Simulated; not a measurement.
# O6Ti2Hg2, a composed functional: a self-consistent calculation at fixed positions

Program: an electronic-structure code (development build), plane waves with its own PAW datasets. The cell is strained, with displaced atoms. It was generated, and needn't be a real material.

## Input

Lengths are in Å, energies in eV and positions fractional. Keys for the starting density, mixing and convergence are left out.

```yaml
crystal:
  lattice:
    - [2.72658, 4.768762, 0.020222]
    - [-2.659834, 4.730226, -0.078416]
    - [-2.598913, 1.535564, 4.399692]
  atoms:
    - { symbol: O, position: [0.662981, 0.060322, 0.774467] }
    - { symbol: O, position: [0.308151, 0.838835, 0.832993] }
    - { symbol: O, position: [0.855157, 0.470509, 0.774855] }
    - { symbol: O, position: [0.778848, 0.134801, 0.25013] }
    - { symbol: O, position: [0.330783, 0.933358, 0.234818] }
    - { symbol: O, position: [0.197429, 0.451194, 0.253645] }
    - { symbol: Ti, position: [0.012592, 0.989637, 0.04067] }
    - { symbol: Ti, position: [0.492285, 0.977771, 0.50856] }
    - { symbol: Hg, position: [0.245694, 0.496511, 0.743871] }
    - { symbol: Hg, position: [0.752835, 0.494116, 0.261888] }
kpoints:
  mp_grid: { grid: [2, 3, 2], shift: [0, 0, 0] }
magnetization:
  spin_polarized: false
scf:
  occupations: { method: fermi_dirac }
hamiltonian:
  pseudopotentials: { kind: paw }
  xc:
    exchange: hjs_pbesol
    correlation: pbesol
    exx: { coeff: 0.168, omega: 0.278 }
basis:
  ecutwfc: 420
```

## Result

The hybrid ran on the mesh above. Its free energy and density were then corrected to a 4×5×4 mesh, by adding the change that a PBEsol run showed between the two meshes.

- Free energy: -35722.0716 eV per cell, -3572.2072 eV per atom (its zero depends on the PAW datasets)
- Valence electrons: 100
- k-points at the start of the run: 8
- Spin: not polarised

Electrons near each atom are the smooth valence density's integral over a sphere (radii in Å: O 0.95, Ti 1.40, Hg 1.40). The spheres may overlap, only waves up to 11 Å⁻¹ are summed, and the values aren't ionic charges.

| Atom | Electrons |
|---|---|
| O 1 | 5.63 |
| O 2 | 5.67 |
| O 3 | 5.69 |
| O 4 | 5.81 |
| O 5 | 5.79 |
| O 6 | 5.68 |
| Ti 7 | 12.01 |
| Ti 8 | 11.63 |
| Hg 9 | 18.50 |
| Hg 10 | 18.75 |

Long-wave Fourier components of the smooth valence density, as its integral over the cell times exp(-iG·r), in electrons:

| h k l | d, Å | Re | Im |
|---|---|---|---|
| 1 1 0 | 4.493 | 0.52 | -3.86 |
| 1 0 0 | 4.481 | -0.61 | -1.85 |
| 0 0 1 | 4.456 | 2.61 | -2.47 |
| 0 1 1 | 4.344 | -1.09 | -1.46 |
| 0 1 0 | 3.890 | -7.27 | -1.00 |
| 1 1 1 | 3.848 | -7.28 | -5.48 |
| 1 0 -1 | 3.805 | -5.52 | 1.52 |
| 1 0 1 | 2.760 | 28.1 | -4.65 |
| 1 1 -1 | 2.750 | 32.9 | 3.40 |
| 2 1 0 | 2.746 | 28.1 | 3.85 |
| 1 2 1 | 2.712 | 22.0 | -0.58 |
| 1 -1 -1 | 2.692 | 26.4 | 3.54 |
| 0 1 2 | 2.667 | 29.2 | 1.25 |
| 0 1 -1 | 2.358 | 5.58 | 3.02 |

This state isn't known to be the ground state.
